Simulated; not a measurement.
# Cd4P6BrCl, a composed functional: a self-consistent calculation at fixed positions

Program: an electronic-structure code (development build), plane waves with its own PAW datasets. The cell is a crystal's, with a point defect. It was generated, and needn't be a real material.

## Input

Lengths are in Å, energies in eV and positions fractional. Keys for the starting density, mixing and convergence are left out.

```yaml
crystal:
  lattice:
    - [4.00381, 4.544722, -0.099009]
    - [3.885505, -4.439579, 0.040352]
    - [1.369629, 0.131206, -7.331196]
  atoms:
    - { symbol: Cd, position: [0.129954, 0.858967, 0.011191] }
    - { symbol: Cd, position: [0.873125, 0.145296, 0.502456] }
    - { symbol: Cd, position: [0.662032, 0.361627, 0.920465] }
    - { symbol: Cd, position: [0.357001, 0.64285, 0.422152] }
    - { symbol: P, position: [0.17631, 0.081668, 0.68034] }
    - { symbol: P, position: [0.100024, 0.1625, 0.180458] }
    - { symbol: P, position: [0.038297, 0.467638, 0.989247] }
    - { symbol: P, position: [0.456871, 0.046108, 0.492179] }
    - { symbol: P, position: [0.420071, 0.352072, 0.199425] }
    - { symbol: P, position: [0.339019, 0.399334, 0.703715] }
    - { symbol: Br, position: [0.616254, 0.896608, 0.929609] }
    - { symbol: Cl, position: [0.873779, 0.623052, 0.434037] }
kpoints:
  mp_grid: { grid: [3, 3, 3], shift: [0.5, 0.0, 0.5] }
magnetization:
  spin_polarized: false
scf:
  occupations: { method: methfessel_paxton, width: 0.1836 }
  lower_state_search: "off"
hamiltonian:
  pseudopotentials: { kind: paw }
  xc: { exchange: r2scan, correlation: pbesol }
basis:
  ecutwfc: 500
```

## Result

- Free energy: -41566.2331 eV per cell, -3463.8528 eV per atom (its zero depends on the PAW datasets)
- Energy extrapolated to zero smearing: -41566.2331 eV per cell
- Valence electrons: 124
- k-points at the start of the run: 14
- Spin: not polarised

Electrons near each atom are the smooth valence density's integral over a sphere (radii in Å: Cd 1.40, P 1.39, Br 1.40, Cl 1.28). The spheres may overlap, only waves up to 11 Å⁻¹ are summed, and the values aren't ionic charges.

| Atom | Electrons |
|---|---|
| Cd 1 | 18.97 |
| Cd 2 | 18.77 |
| Cd 3 | 18.89 |
| Cd 4 | 18.85 |
| P 5 | 5.13 |
| P 6 | 4.92 |
| P 7 | 4.65 |
| P 8 | 4.70 |
| P 9 | 4.71 |
| P 10 | 4.76 |
| Br 11 | 6.15 |
| Cl 12 | 6.22 |

Long-wave Fourier components of the smooth valence density, as its integral over the cell times exp(-iG·r), in electrons:

| h k l | d, Å | Re | Im |
|---|---|---|---|
| 0 0 1 | 7.318 | -0.32 | -0.66 |
| 1 0 0 | 5.923 | 3.55 | -3.73 |
| 0 1 0 | 5.806 | -0.39 | -4.68 |
| 1 0 1 | 5.030 | -10.9 | -2.46 |
| 0 1 1 | 4.848 | 12.3 | 4.57 |
| 1 -1 0 | 4.489 | -8.31 | -1.18 |
| 0 1 -1 | 4.298 | -11.0 | -0.12 |
| 1 0 -1 | 4.271 | 12.1 | 2.66 |
| 1 -1 1 | 3.880 | 7.54 | -47.0 |
| 1 1 0 | 3.872 | 47.1 | -2.59 |
| 1 -1 -1 | 3.775 | -11.0 | -44.5 |
| 1 1 1 | 3.728 | 1.48 | 0.17 |
| 0 0 2 | 3.659 | 49.6 | 22.8 |
| 1 0 2 | 3.373 | 1.72 | -8.54 |

This state isn't known to be the ground state.
